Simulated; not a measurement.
# Bi2Ba2S8B2, r2SCAN: a self-consistent calculation at fixed positions

Program: an electronic-structure code (development build), plane waves with its own PAW datasets. The cell matches entry 4316058 of the Crystallography Open Database, at 1.002 times its volume per atom.

## Input

Lengths are in Å, energies in eV and positions fractional. Keys for the starting density, mixing and convergence are left out.

```yaml
crystal:
  lattice:
    - [0.0, 6.24904, 0.0]
    - [7.498508, -3.12452, 0.0]
    - [1.521303, 0.0, -7.40856]
  atoms:
    - { symbol: Bi, position: [0.4535, 0.907, 0.2573] }
    - { symbol: Bi, position: [0.5465, 0.093, 0.7427] }
    - { symbol: Ba, position: [0.81908, 0.63816, 0.69226] }
    - { symbol: Ba, position: [0.18092, 0.36184, 0.30774] }
    - { symbol: S, position: [0.3411, 0.6822, 0.5497] }
    - { symbol: S, position: [0.6589, 0.3178, 0.4503] }
    - { symbol: S, position: [0.9657, 0.9314, 0.3195] }
    - { symbol: S, position: [0.0343, 0.0686, 0.6805] }
    - { symbol: S, position: [0.61098, 0.71916, 0.0688] }
    - { symbol: S, position: [0.89182, 0.28084, 0.9312] }
    - { symbol: S, position: [0.38902, 0.28084, 0.9312] }
    - { symbol: S, position: [0.10818, 0.71916, 0.0688] }
    - { symbol: B, position: [0.8969, 0.7938, 0.1556] }
    - { symbol: B, position: [0.1031, 0.2062, 0.8444] }
kpoints:
  mp_grid: { grid: [3, 3, 3], shift: [0.0, 0.5, 0.5] }
magnetization:
  spin_polarized: false
scf:
  occupations: { method: fermi_dirac, width: 0.0463 }
  lower_state_search: "off"
hamiltonian:
  pseudopotentials: { kind: paw }
  xc: r2scan
basis:
  ecutwfc: 500
```

## Result

- Free energy: -44326.1359 eV per cell, -3166.1526 eV per atom (its zero depends on the PAW datasets)
- Energy extrapolated to zero smearing: -44326.1359 eV per cell
- Valence electrons: 104
- k-points at the start of the run: 10
- Spin: not polarised

Electrons near each atom are the smooth valence density's integral over a sphere (radii in Å: Bi 1.40, Ba 1.40, S 1.32, B 1.15). The spheres may overlap, only waves up to 11 Å⁻¹ are summed, and the values aren't ionic charges.

| Atom | Electrons |
|---|---|
| Bi 1 | 12.67 |
| Bi 2 | 12.67 |
| Ba 3 | 7.31 |
| Ba 4 | 7.31 |
| S 5 | 5.31 |
| S 6 | 5.31 |
| S 7 | 5.57 |
| S 8 | 5.57 |
| S 9 | 5.52 |
| S 10 | 5.52 |
| S 11 | 5.52 |
| S 12 | 5.52 |
| B 13 | 3.38 |
| B 14 | 3.38 |

Long-wave Fourier components of the smooth valence density, as the integral over the cell of the density times exp(-iG·r), in electrons:

| h k l | d, Å | Re | Im |
|---|---|---|---|
| 0 0 1 | 7.409 | 0.51 | 0.00 |
| 0 1 0 | 7.345 | 14.0 | 0.00 |
| 0 1 1 | 5.836 | 15.8 | 0.00 |
| 1 0 0 | 5.750 | -9.26 | 0.00 |
| 1 -1 0 | 5.750 | -9.26 | 0.00 |
| 0 1 -1 | 4.759 | -15.1 | 0.00 |
| 1 0 1 | 4.726 | -8.49 | 0.00 |
| 1 -1 -1 | 4.726 | -8.49 | 0.00 |
| 1 0 -1 | 4.379 | 11.9 | 0.00 |
| 1 -1 1 | 4.379 | 11.9 | 0.00 |
| 1 1 0 | 3.854 | -10.0 | 0.00 |
| 1 -2 0 | 3.854 | -10.0 | 0.00 |
| 0 0 2 | 3.704 | -16.7 | 0.00 |
| 0 2 0 | 3.673 | -10.1 | 0.00 |

This state isn't known to be the ground state.
